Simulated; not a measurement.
# Cl8Tl2NiHg2Br, r2SCAN: a self-consistent calculation at fixed positions

Program: an electronic-structure code (development build), plane waves with its own PAW datasets. The cell is a crystal's, with a point defect. It was generated, and needn't be a real material.

## Input

Lengths are in Å, energies in eV and positions fractional. Keys for the starting density, mixing and convergence are left out.

```yaml
crystal:
  lattice:
    - [5.976562, 3.466782, 0.139172]
    - [6.084516, -3.649026, -0.014639]
    - [3.325206, -0.262157, -9.626889]
  atoms:
    - { symbol: Cl, position: [0.905066, 0.934523, 0.697522] }
    - { symbol: Cl, position: [0.089932, 0.066836, 0.307012] }
    - { symbol: Tl, position: [0.409654, 0.417179, 0.815559] }
    - { symbol: Tl, position: [0.588137, 0.603606, 0.163845] }
    - { symbol: Ni, position: [0.007424, 0.005531, 0.996482] }
    - { symbol: Cl, position: [0.321013, 0.360313, 0.484336] }
    - { symbol: Cl, position: [0.647837, 0.651211, 0.516916] }
    - { symbol: Hg, position: [0.133254, 0.13771, 0.596776] }
    - { symbol: Hg, position: [0.850535, 0.863491, 0.41324] }
    - { symbol: Cl, position: [0.898099, 0.374074, 0.888482] }
    - { symbol: Cl, position: [0.615089, 0.123588, 0.133843] }
    - { symbol: Cl, position: [0.107821, 0.632442, 0.128676] }
    - { symbol: Cl, position: [0.387251, 0.896284, 0.87092] }
    - { symbol: Br, position: [0.719588, 0.259773, 0.549882] }
kpoints:
  mp_grid: { grid: [3, 3, 2], shift: [0.5, 0.5, 0.0] }
magnetization:
  spin_polarized: false
scf:
  occupations: { method: fermi_dirac }
  lower_state_search: "off"
hamiltonian:
  pseudopotentials: { kind: paw }
  xc: r2scan
basis:
  ecutwfc: 500
```

## Result

- Free energy: -67885.8642 eV per cell, -4848.9903 eV per atom (its zero depends on the PAW datasets)
- Energy extrapolated to zero smearing: -67885.7561 eV per cell
- Valence electrons: 147
- k-points at the start of the run: 10
- Spin: not polarised

Electrons near each atom are the smooth valence density's integral over a sphere (radii in Å: Cl 1.28, Tl 1.40, Ni 1.38, Hg 1.40, Br 1.40). The spheres may overlap, only waves up to 11 Å⁻¹ are summed, and the values aren't ionic charges.

| Atom | Electrons |
|---|---|
| Cl 1 | 6.24 |
| Cl 2 | 6.13 |
| Tl 3 | 11.09 |
| Tl 4 | 11.07 |
| Ni 5 | 17.08 |
| Cl 6 | 6.21 |
| Cl 7 | 6.22 |
| Hg 8 | 18.47 |
| Hg 9 | 18.42 |
| Cl 10 | 6.17 |
| Cl 11 | 6.12 |
| Cl 12 | 6.15 |
| Cl 13 | 6.14 |
| Br 14 | 6.22 |

Long-wave Fourier components of the smooth valence density, as its integral over the cell times exp(-iG·r), in electrons:

| h k l | d, Å | Re | Im |
|---|---|---|---|
| 0 0 1 | 9.654 | -8.24 | 3.39 |
| 0 1 0 | 6.078 | 25.4 | -5.30 |
| 1 0 0 | 5.998 | 23.5 | 5.04 |
| 1 1 1 | 5.788 | 30.1 | -0.66 |
| 1 1 0 | 5.720 | 23.4 | -1.50 |
| 0 1 1 | 5.698 | 14.5 | 4.75 |
| 1 0 1 | 5.417 | 10.9 | -5.30 |
| 0 0 2 | 4.827 | 23.7 | -4.31 |
| 1 0 -1 | 4.824 | -20.6 | -5.81 |
| 0 1 -1 | 4.724 | -25.2 | 4.18 |
| 1 1 2 | 4.446 | -13.4 | -6.28 |
| 1 1 -1 | 4.354 | 10.3 | -5.98 |
| 0 1 2 | 4.226 | 7.17 | -1.04 |
| 1 0 2 | 4.022 | 15.0 | 6.37 |

This state isn't known to be the ground state.
